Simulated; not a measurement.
# YO6Ba2Nb, PBE: a self-consistent calculation at fixed positions

Program: an electronic-structure code (development build), plane waves with its own PAW datasets. The cell matches entry 1528502 of the Crystallography Open Database, at 0.980 times its volume per atom.

## Input

Lengths are in Å, energies in eV and positions fractional. Keys for the starting density, mixing and convergence are left out.

```yaml
crystal:
  lattice:
    - [0.0, 4.187601, 4.187601]
    - [4.187601, 0.0, 4.187601]
    - [4.187601, 4.187601, 0.0]
  atoms:
    - { symbol: "Y", position: [0.0, 0.0, 0.0] }
    - { symbol: O, position: [0.7335, 0.2665, 0.2665] }
    - { symbol: O, position: [0.2665, 0.7335, 0.2665] }
    - { symbol: O, position: [0.2665, 0.7335, 0.7335] }
    - { symbol: O, position: [0.7335, 0.2665, 0.7335] }
    - { symbol: O, position: [0.2665, 0.2665, 0.7335] }
    - { symbol: O, position: [0.7335, 0.7335, 0.2665] }
    - { symbol: Ba, position: [0.25, 0.25, 0.25] }
    - { symbol: Ba, position: [0.75, 0.75, 0.75] }
    - { symbol: Nb, position: [0.5, 0.5, 0.5] }
kpoints:
  mp_grid: { grid: [4, 4, 4], shift: [0.0, 0.0, 0.0] }
magnetization:
  spin_polarized: false
scf:
  occupations: { method: fermi_dirac }
  lower_state_search: "off"
hamiltonian:
  pseudopotentials: { kind: paw }
  xc: pbe
basis:
  ecutwfc: 420
```

## Result

- Free energy: -23720.5726 eV per cell, -2372.0573 eV per atom (its zero depends on the PAW datasets)
- Energy extrapolated to zero smearing: -23720.5726 eV per cell
- Valence electrons: 80
- k-points at the start of the run: 8
- Spin: not polarised

Electrons near each atom are the smooth valence density's integral over a sphere (radii in Å: Y 1.40, O 0.95, Ba 1.40, Nb 1.40). The spheres may overlap, only waves up to 11 Å⁻¹ are summed, and the values aren't ionic charges.

| Atom | Electrons |
|---|---|
| Y 1 | 9.20 |
| O 2 | 5.75 |
| O 3 | 5.75 |
| O 4 | 5.75 |
| O 5 | 5.75 |
| O 6 | 5.75 |
| O 7 | 5.75 |
| Ba 8 | 7.38 |
| Ba 9 | 7.38 |
| Nb 10 | 12.36 |

Long-wave Fourier components of the smooth valence density, as its integral over the cell times exp(-iG·r), in electrons:

| h k l | d, Å | Re | Im |
|---|---|---|---|
| 0 0 1 | 4.835 | -5.15 | 0.00 |
| 0 1 0 | 4.835 | -5.15 | 0.00 |
| 1 0 0 | 4.835 | -5.15 | 0.00 |
| 1 1 1 | 4.835 | -5.15 | 0.00 |
| 0 1 1 | 4.188 | 15.8 | 0.00 |
| 1 0 1 | 4.188 | 15.8 | 0.00 |
| 1 1 0 | 4.188 | 15.8 | 0.00 |
| 0 1 -1 | 2.961 | 9.80 | 0.00 |
| 1 0 -1 | 2.961 | 9.80 | 0.00 |
| 1 1 2 | 2.961 | 9.80 | 0.00 |
| 1 2 1 | 2.961 | 9.80 | 0.00 |
| 1 -1 0 | 2.961 | 9.80 | 0.00 |
| 2 1 1 | 2.961 | 9.80 | 0.00 |
| 0 1 2 | 2.525 | -0.32 | 0.00 |

This state isn't known to be the ground state.
